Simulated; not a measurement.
# O6F2Tl6C2, a composed functional: a self-consistent calculation at fixed positions

Program: an electronic-structure code (development build), plane waves with its own PAW datasets. The cell is a crystal's, with a point defect. It was generated, and needn't be a real material.

## Input

Lengths are in Å, energies in eV and positions fractional. Keys for the starting density, mixing and convergence are left out.

```yaml
crystal:
  lattice:
    - [3.621817, 6.333116, -0.025249]
    - [-3.749967, 6.467317, 0.010987]
    - [-0.029283, -0.006511, 6.190599]
  atoms:
    - { symbol: O, position: [0.679658, 0.498419, 0.261754] }
    - { symbol: O, position: [0.333284, 0.490696, 0.756413] }
    - { symbol: O, position: [0.799414, 0.17582, 0.243494] }
    - { symbol: O, position: [0.177272, 0.831117, 0.744038] }
    - { symbol: O, position: [0.030338, 0.296668, 0.268908] }
    - { symbol: O, position: [0.980258, 0.70973, 0.745137] }
    - { symbol: F, position: [0.26613, 0.900344, 0.246952] }
    - { symbol: Tl, position: [0.7508, 0.095258, 0.744206] }
    - { symbol: Tl, position: [0.824947, 0.755783, 0.262081] }
    - { symbol: Tl, position: [0.146183, 0.256349, 0.742804] }
    - { symbol: F, position: [0.489013, 0.002776, 0.004129] }
    - { symbol: Tl, position: [0.506601, 0.999015, 0.49573] }
    - { symbol: C, position: [0.829806, 0.32819, 0.264895] }
    - { symbol: C, position: [0.174266, 0.681464, 0.735428] }
    - { symbol: Tl, position: [0.39101, 0.355786, 0.258884] }
    - { symbol: Tl, position: [0.596132, 0.651511, 0.741218] }
kpoints:
  mp_grid: { grid: [3, 3, 3], shift: [0.5, 0.5, 0.5] }
magnetization:
  spin_polarized: false
scf:
  occupations: { method: fermi_dirac }
  lower_state_search: "off"
hamiltonian:
  pseudopotentials: { kind: paw }
  xc: { exchange: { pbe: 0.84, slater: 0.16 }, correlation: pbe }
basis:
  ecutwfc: 420
```

## Result

- Free energy: -73771.5893 eV per cell, -4610.7243 eV per atom (its zero depends on the PAW datasets)
- Energy extrapolated to zero smearing: -73771.5730 eV per cell
- Valence electrons: 136
- k-points at the start of the run: 14
- Spin: not polarised

Electrons near each atom are the smooth valence density's integral over a sphere (radii in Å: O 0.95, F 0.96, Tl 1.40, C 1.06). The spheres may overlap, only waves up to 11 Å⁻¹ are summed, and the values aren't ionic charges.

| Atom | Electrons |
|---|---|
| O 1 | 6.06 |
| O 2 | 5.85 |
| O 3 | 5.92 |
| O 4 | 6.17 |
| O 5 | 5.76 |
| O 6 | 5.86 |
| F 7 | 6.55 |
| Tl 8 | 11.21 |
| Tl 9 | 11.21 |
| Tl 10 | 11.15 |
| F 11 | 6.60 |
| Tl 12 | 11.46 |
| C 13 | 6.20 |
| C 14 | 6.47 |
| Tl 15 | 11.16 |
| Tl 16 | 11.16 |

Long-wave Fourier components of the smooth valence density, as its integral over the cell times exp(-iG·r), in electrons:

| h k l | d, Å | Re | Im |
|---|---|---|---|
| 0 1 0 | 6.466 | 7.15 | -2.34 |
| 1 1 0 | 6.398 | -11.2 | 2.78 |
| 1 0 0 | 6.310 | -10.7 | 4.53 |
| 0 0 1 | 6.190 | -8.58 | 3.52 |
| 0 1 1 | 4.488 | -13.5 | 2.14 |
| 0 1 -1 | 4.455 | 9.63 | -2.36 |
| 1 1 -1 | 4.454 | 11.2 | -4.26 |
| 1 1 1 | 4.444 | -3.41 | 3.84 |
| 1 0 -1 | 4.440 | -8.89 | -4.08 |
| 1 0 1 | 4.398 | 13.3 | 0.71 |
| 1 2 0 | 3.738 | -7.35 | 1.35 |
| 1 -1 0 | 3.685 | -0.74 | 3.93 |
| 2 1 0 | 3.647 | 4.78 | 0.90 |
| 0 2 0 | 3.233 | -7.86 | 1.13 |

This state isn't known to be the ground state.
